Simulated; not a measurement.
# Ge2Gd2Pr, PBE: a self-consistent calculation at fixed positions

Program: an electronic-structure code (development build), plane waves with its own PAW datasets. The cell is a known structure type with other elements put in, at an estimated volume. It was generated, and needn't be a real material.

## Input

Lengths are in Å, energies in eV and positions fractional. Keys for the starting density, mixing and convergence are left out.

```yaml
crystal:
  lattice:
    - [0.0, 4.72632095, 0.0]
    - [4.72632095, 0.0, 0.0]
    - [2.36316048, 2.36316048, -5.62466508]
  atoms:
    - { symbol: Ge, position: [0.369, 0.369, 0.262] }
    - { symbol: Ge, position: [0.631, 0.631, 0.738] }
    - { symbol: Gd, position: [0.25, 0.75, 0.5], spin: 7.0 }
    - { symbol: Gd, position: [0.75, 0.25, 0.5], spin: 7.0 }
    - { symbol: Pr, position: [0.0, 0.0, 0.0], spin: 2.0 }
kpoints:
  mp_grid: { grid: [4, 4, 3], shift: [0.0, 0.0, 0.5] }
magnetization:
  spin_polarized: true
scf:
  occupations: { method: fermi_dirac }
hamiltonian:
  pseudopotentials: { kind: paw }
  xc: pbe
basis:
  ecutwfc: 420
```

## Result

- Free energy: -34190.2188 eV per cell, -6838.0438 eV per atom (its zero depends on the PAW datasets)
- Energy extrapolated to zero smearing: -34190.0901 eV per cell
- Valence electrons: 77
- k-points at the start of the run: 26 (the crystal's symmetry wasn't imposed)
- Spin: collinear
- Total spin moment of the cell: about 17.1 μB

Electrons near each atom are the smooth valence density's integral over a sphere (radii in Å: Ge 1.40, Gd 1.40, Pr 1.40). The spheres may overlap, only waves up to 11 Å⁻¹ are summed, and the values aren't ionic charges. The spin moments are the program's own, from other spheres that don't overlap.

| Atom | Electrons | Spin moment, μB |
|---|---|---|
| Ge 1 | 13.17 | -0.04 |
| Ge 2 | 13.17 | -0.04 |
| Gd 3 | 16.04 | 7.00 |
| Gd 4 | 16.04 | 7.00 |
| Pr 5 | 10.37 | 2.39 |

Long-wave Fourier components of the smooth valence density, as its integral over the cell times exp(-iG·r), in electrons:

| h k l | d, Å | Re | Im |
|---|---|---|---|
| 0 0 1 | 5.625 | -22.1 | 0.00 |
| 0 1 1 | 4.357 | -7.39 | 0.00 |
| 1 0 1 | 4.357 | -7.40 | 0.00 |
| 0 1 0 | 4.357 | -7.39 | 0.00 |
| 1 0 0 | 4.357 | -7.39 | 0.00 |
| 1 1 1 | 3.342 | 4.39 | 0.00 |
| 1 -1 0 | 3.342 | 4.40 | 0.00 |
| 0 1 2 | 2.938 | 20.5 | 0.00 |
| 1 0 2 | 2.938 | 20.5 | 0.00 |
| 0 1 -1 | 2.938 | 20.5 | 0.00 |
| 1 0 -1 | 2.938 | 20.5 | 0.00 |
| 1 1 2 | 2.873 | 23.8 | 0.00 |
| 1 -1 1 | 2.873 | 23.8 | 0.00 |
| 1 -1 -1 | 2.873 | 23.8 | 0.00 |

This state isn't known to be the ground state. An open f shell has many self-consistent states, and a run often ends in a higher one.
